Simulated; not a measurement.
# Cr4Cl8, LDA: a self-consistent calculation at fixed positions

Program: an electronic-structure code (development build), plane waves with its own PAW datasets. The cell is strained, with displaced atoms. It was generated, and needn't be a real material.

## Input

Lengths are in Å, energies in eV and positions fractional. Keys for the starting density, mixing and convergence are left out.

```yaml
crystal:
  lattice:
    - [6.709138, -0.073187, -0.080859]
    - [-0.108347, 5.932736, 3.279948]
    - [0.023348, -5.904598, 3.231782]
  atoms:
    - { symbol: Cr, position: [0.999447, 0.990487, 0.994242] }
    - { symbol: Cr, position: [0.000166, 0.525248, 0.508061] }
    - { symbol: Cr, position: [0.502257, 0.501208, 0.002261] }
    - { symbol: Cr, position: [0.487538, 0.989378, 0.496253] }
    - { symbol: Cl, position: [0.352559, 0.627979, 0.373354] }
    - { symbol: Cl, position: [0.369168, 0.126384, 0.877095] }
    - { symbol: Cl, position: [0.657621, 0.829826, 0.103052] }
    - { symbol: Cl, position: [0.617745, 0.372725, 0.624437] }
    - { symbol: Cl, position: [0.869979, 0.355604, 0.108624] }
    - { symbol: Cl, position: [0.841284, 0.866983, 0.641597] }
    - { symbol: Cl, position: [0.125166, 0.126204, 0.364024] }
    - { symbol: Cl, position: [0.133203, 0.659264, 0.879117] }
kpoints:
  mp_grid: { grid: [3, 3, 3], shift: [0.0, 0.5, 0.5] }
magnetization:
  spin_polarized: false
scf:
  occupations: { method: fermi_dirac }
  lower_state_search: "off"
hamiltonian:
  pseudopotentials: { kind: paw }
  xc: lda
basis:
  ecutwfc: 420
```

## Result

- Free energy: -21647.1536 eV per cell, -1803.9295 eV per atom (its zero depends on the PAW datasets)
- Energy extrapolated to zero smearing: -21646.6685 eV per cell
- Valence electrons: 112
- k-points at the start of the run: 14
- Spin: not polarised

Electrons near each atom are the smooth valence density's integral over a sphere (radii in Å: Cr 1.40, Cl 1.28). The spheres may overlap, only waves up to 11 Å⁻¹ are summed, and the values aren't ionic charges.

| Atom | Electrons |
|---|---|
| Cr 1 | 13.49 |
| Cr 2 | 13.18 |
| Cr 3 | 13.36 |
| Cr 4 | 13.17 |
| Cl 5 | 6.23 |
| Cl 6 | 6.21 |
| Cl 7 | 6.25 |
| Cl 8 | 6.21 |
| Cl 9 | 6.19 |
| Cl 10 | 6.25 |
| Cl 11 | 6.20 |
| Cl 12 | 6.29 |

Long-wave Fourier components of the smooth valence density, as the integral over the cell of the density times exp(-iG·r), in electrons:

| h k l | d, Å | Re | Im |
|---|---|---|---|
| 1 0 0 | 6.706 | 0.27 | -0.18 |
| 0 1 -1 | 5.918 | 1.44 | -1.76 |
| 0 1 0 | 5.723 | 0.16 | 5.00 |
| 0 0 1 | 5.685 | 1.86 | 1.55 |
| 1 -1 1 | 4.486 | 47.4 | -0.39 |
| 1 -1 0 | 4.425 | 2.12 | -2.83 |
| 1 1 -1 | 4.390 | 46.5 | 0.24 |
| 1 0 -1 | 4.361 | 2.37 | 2.24 |
| 1 0 1 | 4.312 | -0.12 | 1.85 |
| 1 1 0 | 4.285 | 0.97 | 0.69 |
| 0 2 -1 | 3.386 | -0.82 | 2.22 |
| 0 1 -2 | 3.362 | -0.64 | -0.85 |
| 2 0 0 | 3.353 | 35.1 | 1.15 |
| 0 1 1 | 3.255 | -0.35 | -0.20 |

This state isn't known to be the ground state. Spin polarisation was switched off, and a magnetic state may lie much lower.
